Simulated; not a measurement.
# PrRh2Si2, PBE +U: a self-consistent calculation at fixed positions

Program: an electronic-structure code (development build), plane waves with its own PAW datasets. The cell is a known structure type with other elements put in, at an estimated volume. It was generated, and needn't be a real material.

## Input

Lengths are in Å, energies in eV and positions fractional. Keys for the starting density, mixing and convergence are left out.

```yaml
crystal:
  lattice:
    - [0.0, 4.16422753, 0.0]
    - [4.16422753, 0.0, 0.0]
    - [2.08211377, 2.08211377, -5.11783915]
  atoms:
    - { symbol: Pr, position: [0.0, 0.0, 0.0] }
    - { symbol: Rh, position: [0.75, 0.25, 0.5] }
    - { symbol: Rh, position: [0.25, 0.75, 0.5] }
    - { symbol: Si, position: [0.375, 0.375, 0.25] }
    - { symbol: Si, position: [0.625, 0.625, 0.75] }
kpoints:
  mp_grid: { grid: [5, 5, 4], shift: [0.5, 0.5, 0.5] }
magnetization:
  spin_polarized: true
scf:
  occupations: { method: gaussian, width: 0.069 }
hamiltonian:
  pseudopotentials: { kind: paw }
  xc: pbe
  hubbard:
    projectors: all-electron-ortho-atomic
    sites: [{ species: Pr, l: f, u_eff: 6.15 }]
basis:
  ecutwfc: 420
```

## Result

- Free energy: -21016.5910 eV per cell, -4203.3182 eV per atom (its zero depends on the PAW datasets)
- Energy extrapolated to zero smearing: -21016.5873 eV per cell
- Valence electrons: 55
- k-points at the start of the run: 30
- Spin: collinear
- Total spin moment of the cell: about 2.2 μB

Electrons near each atom are the smooth valence density's integral over a sphere (radii in Å: Pr 1.40, Rh 1.40, Si 1.40). The spheres may overlap, only waves up to 11 Å⁻¹ are summed, and the values aren't ionic charges. The spin moments are the program's own, from other spheres that don't overlap.

| Atom | Electrons | Spin moment, μB |
|---|---|---|
| Pr 1 | 10.36 | 2.03 |
| Rh 2 | 16.44 | 0.02 |
| Rh 3 | 16.44 | 0.02 |
| Si 4 | 3.69 | 0.00 |
| Si 5 | 3.69 | 0.00 |

Eigenvalues of the Hubbard occupation matrices (spin up; spin down):

- Pr 1 4f: 0.00 0.01 0.01 0.01 0.01 1.00 1.00; 0.00 0.00 0.00 0.01 0.01 0.01 0.01

Long-wave Fourier components of the smooth valence density, as its integral over the cell times exp(-iG·r), in electrons:

| h k l | d, Å | Re | Im |
|---|---|---|---|
| 0 0 1 | 5.118 | -19.4 | 0.00 |
| 0 1 0 | 3.857 | 4.87 | 0.00 |
| 1 0 0 | 3.857 | 4.87 | 0.00 |
| 0 1 1 | 3.857 | 4.87 | 0.00 |
| 1 0 1 | 3.857 | 4.87 | 0.00 |
| 1 1 1 | 2.945 | -13.7 | 0.00 |
| 1 -1 0 | 2.945 | -13.7 | 0.00 |
| 0 1 -1 | 2.639 | 5.49 | 0.00 |
| 1 0 -1 | 2.639 | 5.49 | 0.00 |
| 0 1 2 | 2.639 | 5.49 | 0.00 |
| 1 0 2 | 2.639 | 5.49 | 0.00 |
| 0 0 2 | 2.559 | 21.3 | 0.00 |
| 1 1 0 | 2.552 | 22.5 | 0.00 |
| 1 -1 1 | 2.552 | 22.5 | 0.00 |

This state isn't known to be the ground state. An open f shell has many self-consistent states, and a run often ends in a higher one.
